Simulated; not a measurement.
# CeN, PBE +U with spin-orbit coupling: a self-consistent calculation at fixed positions

Program: an electronic-structure code (development build), plane waves with its own PAW datasets. The cell is a known structure type with other elements put in, at an estimated volume. It was generated, and needn't be a real material.

## Input

Lengths are in Å, energies in eV and positions fractional. Keys for the starting density, mixing and convergence are left out.

```yaml
crystal:
  lattice:
    - [0.0, 2.4906231, 2.4906231]
    - [2.4906231, 0.0, 2.4906231]
    - [2.4906231, 2.4906231, 0.0]
  atoms:
    - { symbol: Ce, position: [0.0, 0.0, 0.0] }
    - { symbol: "N", position: [0.5, 0.5, 0.5] }
kpoints:
  mp_grid: { grid: [6, 6, 6], shift: [0.0, 0.0, 0.0] }
magnetization:
  noncollinear: true
  spin_orbit: true
scf:
  occupations: { method: fermi_dirac, width: 0.0238 }
hamiltonian:
  pseudopotentials: { kind: paw_fr }
  xc: pbe
  hubbard:
    projectors: all-electron-ortho-atomic
    sites: [{ species: Ce, l: f, u: 3.96, j: 0.87 }]
basis:
  ecutwfc: 420
```

## Result

- Free energy: -6967.1553 eV per cell, -3483.5776 eV per atom (its zero depends on the PAW datasets)
- Energy extrapolated to zero smearing: -6967.1537 eV per cell
- Valence electrons: 17
- k-points at the start of the run: 16
- Spin: spinor wavefunctions, with every site's spin moment under 0.01 μB

Electrons near each atom are the smooth valence density's integral over a sphere (radii in Å: Ce 1.40, N 1.02). The spheres may overlap, only waves up to 11 Å⁻¹ are summed, and the values aren't ionic charges.

| Atom | Electrons |
|---|---|
| Ce 1 | 9.45 |
| N 2 | 4.84 |

Eigenvalues of the Hubbard occupation matrices (spin and orbital together):

- Ce 1 4f: 0.02 0.02 0.03 0.03 0.03 0.03 0.06 0.06 0.08 0.08 0.08 0.08 0.11 0.11

Long-wave Fourier components of the smooth valence density, as its integral over the cell times exp(-iG·r), in electrons:

| h k l | d, Å | Re | Im |
|---|---|---|---|
| 0 0 1 | 2.876 | 0.82 | 0.00 |
| 0 1 0 | 2.876 | 0.82 | 0.00 |
| 1 0 0 | 2.876 | 0.82 | 0.00 |
| 1 1 1 | 2.876 | 0.82 | 0.00 |
| 0 1 1 | 2.491 | 5.93 | 0.00 |
| 1 0 1 | 2.491 | 5.93 | 0.00 |
| 1 1 0 | 2.491 | 5.93 | 0.00 |
| 1 1 2 | 1.761 | 2.14 | 0.00 |
| 1 -1 0 | 1.761 | 2.14 | 0.00 |
| 1 2 1 | 1.761 | 2.14 | 0.00 |
| 2 1 1 | 1.761 | 2.14 | 0.00 |
| 0 1 -1 | 1.761 | 2.14 | 0.00 |
| 1 0 -1 | 1.761 | 2.14 | 0.00 |
| 0 2 1 | 1.502 | -1.23 | 0.00 |

A later search on this cell and these settings reached a state 148 meV per atom lower, so the state above isn't the ground state. An open f shell has many self-consistent states, and a run often ends in a higher one.
